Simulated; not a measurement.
# BiBa2Sb2, r2SCANh: a self-consistent calculation at fixed positions

Program: an electronic-structure code (development build), plane waves with its own PAW datasets. The cell is strained, with displaced atoms. It was generated, and needn't be a real material.

## Input

Lengths are in Å, energies in eV and positions fractional. Keys for the starting density, mixing and convergence are left out.

```yaml
crystal:
  lattice:
    - [-2.500772, 3.94953, 5.088404]
    - [4.862993, 0.02603, -0.087426]
    - [2.542439, 3.854347, -4.994277]
  atoms:
    - { symbol: Bi, position: [0.994693, 0.019122, 0.005564] }
    - { symbol: Ba, position: [0.702185, 0.23514, 0.275747] }
    - { symbol: Ba, position: [0.285035, 0.809744, 0.715247] }
    - { symbol: Sb, position: [0.67221, 0.484988, 0.723867] }
    - { symbol: Sb, position: [0.292285, 0.505689, 0.284918] }
kpoints:
  mp_grid: { grid: [2, 3, 2], shift: [0, 0, 0] }
magnetization:
  spin_polarized: false
scf:
  occupations: { method: fermi_dirac, width: 0.0849 }
hamiltonian:
  pseudopotentials: { kind: paw }
  xc: r2scanh
basis:
  ecutwfc: 500
```

## Result

The hybrid ran on the mesh above. Its free energy and density were then corrected to a 3×4×3 mesh, by adding the change that an r2SCAN run showed between the two meshes.

- Free energy: -37342.1480 eV per cell, -7468.4296 eV per atom (its zero depends on the PAW datasets)
- Valence electrons: 65
- k-points at the start of the run: 8
- Spin: not polarised

Electrons near each atom are the smooth valence density's integral over a sphere (radii in Å: Bi 1.40, Ba 1.40, Sb 1.40). The spheres may overlap, only waves up to 11 Å⁻¹ are summed, and the values aren't ionic charges.

| Atom | Electrons |
|---|---|
| Bi 1 | 12.78 |
| Ba 2 | 7.34 |
| Ba 3 | 7.35 |
| Sb 4 | 13.11 |
| Sb 5 | 13.11 |

Long-wave Fourier components of the smooth valence density, as its integral over the cell times exp(-iG·r), in electrons:

| h k l | d, Å | Re | Im |
|---|---|---|---|
| 1 0 0 | 6.223 | -0.72 | -0.80 |
| 0 0 1 | 6.077 | 4.90 | -0.36 |
| 1 0 -1 | 4.994 | 23.7 | 3.97 |
| 1 -1 -1 | 4.434 | -9.62 | -0.09 |
| 0 1 0 | 4.309 | -9.49 | -2.32 |
| 0 1 1 | 4.146 | 5.47 | -0.40 |
| 1 -1 0 | 4.104 | 6.76 | 0.24 |
| 1 0 1 | 3.901 | 1.82 | -0.87 |
| 2 -1 -1 | 3.241 | 23.9 | 5.16 |
| 1 -1 -2 | 3.219 | 16.6 | 2.92 |
| 1 1 0 | 3.163 | 22.6 | -0.23 |
| 2 0 0 | 3.111 | -11.2 | -2.93 |
| 0 1 -1 | 3.106 | 16.9 | -1.65 |
| 2 0 -1 | 3.090 | 3.31 | -1.31 |

This state isn't known to be the ground state.
